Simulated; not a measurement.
# Ge2Ag2In, PBE with spin-orbit coupling: a self-consistent calculation at fixed positions

Program: an electronic-structure code (development build), plane waves with its own PAW datasets. The cell is a known structure type with other elements put in, at an estimated volume. It was generated, and needn't be a real material.

## Input

Lengths are in Å, energies in eV and positions fractional. Keys for the starting density, mixing and convergence are left out.

```yaml
crystal:
  lattice:
    - [0.0, 4.446839, 0.0]
    - [4.446839, 0.0, 0.0]
    - [2.223419, 2.223419, -5.189596]
  atoms:
    - { symbol: Ge, position: [0.38, 0.38, 0.24] }
    - { symbol: Ge, position: [0.62, 0.62, 0.76] }
    - { symbol: Ag, position: [0.75, 0.25, 0.5] }
    - { symbol: Ag, position: [0.25, 0.75, 0.5] }
    - { symbol: In, position: [0.0, 0.0, 0.0] }
kpoints:
  mp_grid: { grid: [5, 5, 4], shift: [0.5, 0.5, 0.5] }
magnetization:
  noncollinear: true
  spin_orbit: true
scf:
  occupations: { method: fermi_dirac }
hamiltonian:
  pseudopotentials: { kind: paw_fr }
  xc: pbe
basis:
  ecutwfc: 420
```

## Result

- Free energy: -29374.7400 eV per cell, -5874.9480 eV per atom (its zero depends on the PAW datasets)
- Energy extrapolated to zero smearing: -29374.7059 eV per cell
- Valence electrons: 79
- k-points at the start of the run: 30
- Spin: spinor wavefunctions, with every site's spin moment under 0.01 μB

Electrons near each atom are the smooth valence density's integral over a sphere (radii in Å: Ge 1.40, Ag 1.40, In 1.40). The spheres may overlap, only waves up to 11 Å⁻¹ are summed, and the values aren't ionic charges.

| Atom | Electrons |
|---|---|
| Ge 1 | 12.97 |
| Ge 2 | 12.97 |
| Ag 3 | 18.20 |
| Ag 4 | 18.20 |
| In 5 | 11.27 |

Long-wave Fourier components of the smooth valence density, as its integral over the cell times exp(-iG·r), in electrons:

| h k l | d, Å | Re | Im |
|---|---|---|---|
| 0 0 1 | 5.190 | -20.7 | 0.00 |
| 0 1 0 | 4.088 | -6.91 | 0.00 |
| 1 0 0 | 4.088 | -6.91 | 0.00 |
| 1 0 1 | 4.088 | -6.92 | 0.00 |
| 0 1 1 | 4.088 | -6.92 | 0.00 |
| 1 -1 0 | 3.144 | 1.56 | 0.00 |
| 1 1 1 | 3.144 | 1.58 | 0.00 |
| 0 1 2 | 2.731 | 18.5 | 0.00 |
| 1 0 2 | 2.731 | 18.5 | 0.00 |
| 0 1 -1 | 2.731 | 18.5 | 0.00 |
| 1 0 -1 | 2.731 | 18.5 | 0.00 |
| 1 1 2 | 2.689 | 31.0 | 0.00 |
| 1 1 0 | 2.689 | 31.0 | 0.00 |
| 1 -1 1 | 2.689 | 31.0 | 0.00 |

This state isn't known to be the ground state.
